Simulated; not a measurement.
# Te3Ce, a composed functional: a self-consistent calculation at fixed positions

Program: an electronic-structure code (development build), plane waves with its own PAW datasets. The cell is a known structure type with other elements put in, at an estimated volume. It was generated, and needn't be a real material.

## Input

Lengths are in Å, energies in eV and positions fractional. Keys for the starting density, mixing and convergence are left out.

```yaml
crystal:
  lattice:
    - [0.0, 4.365184, 4.365184]
    - [4.365184, 0.0, 4.365184]
    - [4.365184, 4.365184, 0.0]
  atoms:
    - { symbol: Te, position: [0.25, 0.25, 0.25] }
    - { symbol: Te, position: [0.75, 0.75, 0.75] }
    - { symbol: Te, position: [0.5, 0.5, 0.5] }
    - { symbol: Ce, position: [0.0, 0.0, 0.0] }
kpoints:
  mp_grid: { grid: [2, 2, 2], shift: [0, 0, 0] }
magnetization:
  spin_polarized: false
scf:
  occupations: { method: fermi_dirac }
hamiltonian:
  pseudopotentials: { kind: paw }
  xc:
    exchange: pbe
    correlation: pbe
    exx: { coeff: 0.225, omega: 0.164 }
basis:
  ecutwfc: 420
```

## Result

The hybrid ran on the mesh above. Its free energy and density were then corrected to a 4×4×4 mesh, by adding the change that a PBE run showed between the two meshes.

- Free energy: -27529.7900 eV per cell, -6882.4475 eV per atom (its zero depends on the PAW datasets)
- Valence electrons: 60
- k-points at the start of the run: 3
- Spin: not polarised

Electrons near each atom are the smooth valence density's integral over a sphere (radii in Å: Te 1.40, Ce 1.40). The spheres may overlap, only waves up to 11 Å⁻¹ are summed, and the values aren't ionic charges.

| Atom | Electrons |
|---|---|
| Te 1 | 13.91 |
| Te 2 | 13.91 |
| Te 3 | 13.77 |
| Ce 4 | 9.01 |

Long-wave Fourier components of the smooth valence density, as its integral over the cell times exp(-iG·r), in electrons:

| h k l | d, Å | Re | Im |
|---|---|---|---|
| 0 0 1 | 5.040 | -4.96 | 0.00 |
| 0 1 0 | 5.040 | -4.96 | 0.00 |
| 1 0 0 | 5.040 | -4.96 | 0.00 |
| 1 1 1 | 5.040 | -4.96 | 0.00 |
| 0 1 1 | 4.365 | -5.21 | 0.00 |
| 1 0 1 | 4.365 | -5.21 | 0.00 |
| 1 1 0 | 4.365 | -5.21 | 0.00 |
| 0 1 -1 | 3.087 | 33.3 | 0.00 |
| 1 0 -1 | 3.087 | 33.3 | 0.00 |
| 1 1 2 | 3.087 | 33.3 | 0.00 |
| 1 2 1 | 3.087 | 33.3 | 0.00 |
| 1 -1 0 | 3.087 | 33.3 | 0.00 |
| 2 1 1 | 3.087 | 33.3 | 0.00 |
| 1 1 -1 | 2.632 | -4.65 | 0.00 |

A later search on this cell and these settings reached a state 12 meV per atom lower, so the state above isn't the ground state.
